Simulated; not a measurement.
# PbOYb3, r2SCAN: a self-consistent calculation at fixed positions

Program: an electronic-structure code (development build), plane waves with its own PAW datasets. The cell matches entry 1535983 of the Crystallography Open Database, at 1.013 times its volume per atom.

## Input

Lengths are in Å, energies in eV and positions fractional. Keys for the starting density, mixing and convergence are left out.

```yaml
crystal:
  lattice:
    - [4.879155, 0.0, 0.0]
    - [0.0, 4.879155, 0.0]
    - [0.0, 0.0, 4.879155]
  atoms:
    - { symbol: Pb, position: [0.0, 0.0, 0.0] }
    - { symbol: O, position: [0.5, 0.5, 0.5] }
    - { symbol: Yb, position: [0.0, 0.5, 0.5] }
    - { symbol: Yb, position: [0.5, 0.0, 0.5] }
    - { symbol: Yb, position: [0.5, 0.5, 0.0] }
kpoints:
  mp_grid: { grid: [4, 4, 4], shift: [0.5, 0.5, 0.5] }
magnetization:
  spin_polarized: false
scf:
  occupations: { method: fermi_dirac }
  lower_state_search: "off"
hamiltonian:
  pseudopotentials: { kind: paw }
  xc: r2scan
basis:
  ecutwfc: 500
```

## Result

- Free energy: -53912.9014 eV per cell, -10782.5803 eV per atom (its zero depends on the PAW datasets)
- Energy extrapolated to zero smearing: -53912.8529 eV per cell
- Valence electrons: 92
- k-points at the start of the run: 4
- Spin: not polarised

Electrons near each atom are the smooth valence density's integral over a sphere (radii in Å: Pb 1.40, O 0.95, Yb 1.40). The spheres may overlap, only waves up to 11 Å⁻¹ are summed, and the values aren't ionic charges.

| Atom | Electrons |
|---|---|
| Pb 1 | 12.18 |
| O 2 | 5.69 |
| Yb 3 | 22.09 |
| Yb 4 | 22.09 |
| Yb 5 | 22.09 |

Long-wave Fourier components of the smooth valence density, as its integral over the cell times exp(-iG·r), in electrons:

| h k l | d, Å | Re | Im |
|---|---|---|---|
| 0 0 1 | 4.879 | -14.8 | 0.00 |
| 0 1 0 | 4.879 | -14.8 | 0.00 |
| 1 0 0 | 4.879 | -14.8 | 0.00 |
| 0 1 1 | 3.450 | -4.26 | 0.00 |
| 0 1 -1 | 3.450 | -4.26 | 0.00 |
| 1 0 1 | 3.450 | -4.26 | 0.00 |
| 1 0 -1 | 3.450 | -4.26 | 0.00 |
| 1 1 0 | 3.450 | -4.26 | 0.00 |
| 1 -1 0 | 3.450 | -4.26 | 0.00 |
| 1 1 1 | 2.817 | 50.2 | 0.00 |
| 1 1 -1 | 2.817 | 50.2 | 0.00 |
| 1 -1 1 | 2.817 | 50.2 | 0.00 |
| 1 -1 -1 | 2.817 | 50.2 | 0.00 |
| 0 0 2 | 2.440 | 52.8 | 0.00 |

This state isn't known to be the ground state.
